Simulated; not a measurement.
# F6Br2, PBE: a self-consistent calculation at fixed positions

Program: an electronic-structure code (development build), plane waves with its own PAW datasets. The cell matches entry 1536698 of the Crystallography Open Database, at 0.990 times its volume per atom.

## Input

Lengths are in Å, energies in eV and positions fractional. Keys for the starting density, mixing and convergence are left out.

```yaml
crystal:
  lattice:
    - [2.648164, 3.639668, 0.0]
    - [2.648164, -3.639668, 0.0]
    - [0.0, 0.0, -6.600728]
  atoms:
    - { symbol: F, position: [0.1177, 0.8823, 0.032] }
    - { symbol: F, position: [0.8823, 0.1177, 0.532] }
    - { symbol: F, position: [0.5642, 0.4358, 0.7832] }
    - { symbol: F, position: [0.4358, 0.5642, 0.2832] }
    - { symbol: F, position: [0.2412, 0.7588, 0.6948] }
    - { symbol: F, position: [0.7588, 0.2412, 0.1948] }
    - { symbol: Br, position: [0.3415, 0.6585, 0.928] }
    - { symbol: Br, position: [0.6585, 0.3415, 0.428] }
kpoints:
  mp_grid: { grid: [4, 4, 3], shift: [0.5, 0.5, 0.0] }
magnetization:
  spin_polarized: false
scf:
  occupations: { method: fermi_dirac }
  lower_state_search: "off"
hamiltonian:
  pseudopotentials: { kind: paw }
  xc: pbe
basis:
  ecutwfc: 420
```

## Result

- Free energy: -10406.6760 eV per cell, -1300.8345 eV per atom (its zero depends on the PAW datasets)
- Energy extrapolated to zero smearing: -10406.6760 eV per cell
- Valence electrons: 56
- k-points at the start of the run: 12
- Spin: not polarised

Electrons near each atom are the smooth valence density's integral over a sphere (radii in Å: F 0.96, Br 1.40). The spheres may overlap, only waves up to 11 Å⁻¹ are summed, and the values aren't ionic charges.

| Atom | Electrons |
|---|---|
| F 1 | 6.71 |
| F 2 | 6.71 |
| F 3 | 6.69 |
| F 4 | 6.69 |
| F 5 | 6.73 |
| F 6 | 6.73 |
| Br 7 | 7.15 |
| Br 8 | 7.15 |

Long-wave Fourier components of the smooth valence density, as its integral over the cell times exp(-iG·r), in electrons:

| h k l | d, Å | Re | Im |
|---|---|---|---|
| 0 1 0 | 4.283 | -5.99 | 0.00 |
| 1 0 0 | 4.283 | -5.99 | 0.00 |
| 1 -1 0 | 3.640 | -5.09 | 0.00 |
| 0 1 1 | 3.593 | -7.23 | 7.87 |
| 0 1 -1 | 3.593 | 7.23 | 7.87 |
| 1 0 1 | 3.593 | 7.23 | -7.87 |
| 1 0 -1 | 3.593 | -7.23 | -7.87 |
| 0 0 2 | 3.300 | -4.74 | -2.24 |
| 1 -1 1 | 3.187 | 4.56 | -7.33 |
| 1 -1 -1 | 3.187 | -4.56 | -7.33 |
| 1 1 0 | 2.648 | 33.4 | 0.00 |
| 0 1 2 | 2.614 | 13.4 | -8.59 |
| 0 1 -2 | 2.614 | 13.4 | 8.59 |
| 1 0 2 | 2.614 | 13.4 | -8.59 |

This state isn't known to be the ground state.
